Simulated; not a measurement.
# K4CdGe2, PBE: a self-consistent calculation at fixed positions

Program: an electronic-structure code (development build), plane waves with its own PAW datasets. The cell is a known structure type with other elements put in, then strained and with its atoms displaced. It was generated, and needn't be a real material.

## Input

Lengths are in Å, energies in eV and positions fractional. Keys for the starting density, mixing and convergence are left out.

```yaml
crystal:
  lattice:
    - [5.88444, -0.027012, 0.051925]
    - [-2.965613, 5.04319, -0.095278]
    - [-2.867241, 1.562474, 9.556137]
  atoms:
    - { symbol: K, position: [0.189887, 0.733649, 0.634838] }
    - { symbol: K, position: [0.795096, 0.217062, 0.40228] }
    - { symbol: K, position: [0.378966, 0.61593, 0.182236] }
    - { symbol: K, position: [0.63668, 0.410915, 0.813308] }
    - { symbol: Cd, position: [0.022833, 0.000263, 0.011412] }
    - { symbol: Ge, position: [0.116133, 0.862619, 0.280137] }
    - { symbol: Ge, position: [0.90718, 0.083167, 0.734721] }
kpoints:
  mp_grid: { grid: [4, 4, 2], shift: [0.5, 0.0, 0.0] }
magnetization:
  spin_polarized: false
scf:
  occupations: { method: fermi_dirac }
  lower_state_search: "off"
hamiltonian:
  pseudopotentials: { kind: paw }
  xc: pbe
basis:
  ecutwfc: 420
```

## Result

- Free energy: -22995.1772 eV per cell, -3285.0253 eV per atom (its zero depends on the PAW datasets)
- Energy extrapolated to zero smearing: -22995.0768 eV per cell
- Valence electrons: 84
- k-points at the start of the run: 16
- Spin: not polarised

Electrons near each atom are the smooth valence density's integral over a sphere (radii in Å: K 1.40, Cd 1.40, Ge 1.40). The spheres may overlap, only waves up to 11 Å⁻¹ are summed, and the values aren't ionic charges.

| Atom | Electrons |
|---|---|
| K 1 | 7.85 |
| K 2 | 7.85 |
| K 3 | 7.85 |
| K 4 | 7.83 |
| Cd 5 | 18.77 |
| Ge 6 | 12.73 |
| Ge 7 | 12.73 |

Long-wave Fourier components of the smooth valence density, as its integral over the cell times exp(-iG·r), in electrons:

| h k l | d, Å | Re | Im |
|---|---|---|---|
| 0 0 1 | 9.601 | 9.61 | 0.34 |
| 1 -1 -1 | 4.996 | 33.5 | -5.86 |
| 1 0 0 | 4.984 | 31.0 | -3.16 |
| 0 1 0 | 4.976 | 25.2 | 4.16 |
| 1 -1 0 | 4.850 | 10.8 | -2.24 |
| 0 0 2 | 4.801 | -14.1 | -0.87 |
| 1 0 -1 | 4.771 | 22.1 | -3.80 |
| 0 1 1 | 4.708 | 22.6 | -0.26 |
| 0 1 -1 | 4.176 | -3.89 | 0.67 |
| 1 0 1 | 4.142 | -7.55 | -1.36 |
| 1 -1 -2 | 4.106 | -1.74 | 2.04 |
| 1 -1 1 | 3.873 | 16.9 | 1.01 |
| 1 0 -2 | 3.799 | 18.3 | 1.89 |
| 0 1 2 | 3.739 | 18.8 | -5.32 |

This state isn't known to be the ground state.
